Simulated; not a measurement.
# Pt8Cr2Re2, a composed functional: a self-consistent calculation at fixed positions

Program: an electronic-structure code (development build), plane waves with its own PAW datasets. The cell is a known structure type with other elements put in, at an estimated volume. It was generated, and needn't be a real material.

## Input

Lengths are in Å, energies in eV and positions fractional. Keys for the starting density, mixing and convergence are left out.

```yaml
crystal:
  lattice:
    - [5.421359, 3.303919, 0.0]
    - [5.421359, -3.303919, 0.0]
    - [0.185763, 0.0, -5.346165]
  atoms:
    - { symbol: Pt, position: [0.1249, 0.1249, 0.218] }
    - { symbol: Pt, position: [0.8751, 0.8751, 0.782] }
    - { symbol: Cr, position: [0.253, 0.253, 0.495] }
    - { symbol: Cr, position: [0.747, 0.747, 0.505] }
    - { symbol: Pt, position: [0.3786, 0.918, 0.7067] }
    - { symbol: Pt, position: [0.082, 0.6214, 0.2933] }
    - { symbol: Pt, position: [0.6214, 0.082, 0.2933] }
    - { symbol: Pt, position: [0.918, 0.3786, 0.7067] }
    - { symbol: Pt, position: [0.4104, 0.4104, 0.755] }
    - { symbol: Pt, position: [0.5896, 0.5896, 0.245] }
    - { symbol: Re, position: [0.7737, 0.2263, 0.0] }
    - { symbol: Re, position: [0.2263, 0.7737, 0.0] }
kpoints:
  mp_grid: { grid: [3, 3, 4], shift: [0.5, 0.5, 0.0] }
magnetization:
  spin_polarized: false
scf:
  occupations: { method: gaussian, width: 0.2968 }
  lower_state_search: "off"
hamiltonian:
  pseudopotentials: { kind: paw }
  xc: { exchange: { pbe: 0.7, rpw86: 0.3 }, correlation: pbesol }
basis:
  ecutwfc: 420
```

## Result

- Free energy: -129065.2073 eV per cell, -10755.4339 eV per atom (its zero depends on the PAW datasets)
- Energy extrapolated to zero smearing: -129064.9653 eV per cell
- Valence electrons: 202
- k-points at the start of the run: 14
- Spin: not polarised

Electrons near each atom are the smooth valence density's integral over a sphere (radii in Å: Pt 1.40, Cr 1.40, Re 1.40). The spheres may overlap, only waves up to 11 Å⁻¹ are summed, and the values aren't ionic charges.

| Atom | Electrons |
|---|---|
| Pt 1 | 17.61 |
| Pt 2 | 17.61 |
| Cr 3 | 15.59 |
| Cr 4 | 15.59 |
| Pt 5 | 17.55 |
| Pt 6 | 17.55 |
| Pt 7 | 17.55 |
| Pt 8 | 17.55 |
| Pt 9 | 17.25 |
| Pt 10 | 17.25 |
| Re 11 | 14.89 |
| Re 12 | 14.89 |

Long-wave Fourier components of the smooth valence density, as its integral over the cell times exp(-iG·r), in electrons:

| h k l | d, Å | Re | Im |
|---|---|---|---|
| 0 1 0 | 5.642 | 3.48 | 0.00 |
| 1 0 0 | 5.642 | 3.48 | 0.00 |
| 1 1 0 | 5.418 | -4.31 | 0.00 |
| 0 0 1 | 5.346 | -9.18 | 0.00 |
| 0 1 1 | 3.916 | 5.59 | 0.00 |
| 1 0 1 | 3.916 | 5.59 | 0.00 |
| 1 1 1 | 3.873 | 45.4 | 0.00 |
| 0 1 -1 | 3.846 | 5.16 | 0.00 |
| 1 0 -1 | 3.846 | 5.16 | 0.00 |
| 1 1 -1 | 3.741 | 46.3 | 0.00 |
| 1 -1 0 | 3.304 | 4.23 | 0.00 |
| 2 1 0 | 3.169 | -14.9 | 0.00 |
| 1 2 0 | 3.169 | -14.9 | 0.00 |
| 0 2 0 | 2.821 | -12.4 | 0.00 |

This state isn't known to be the ground state.
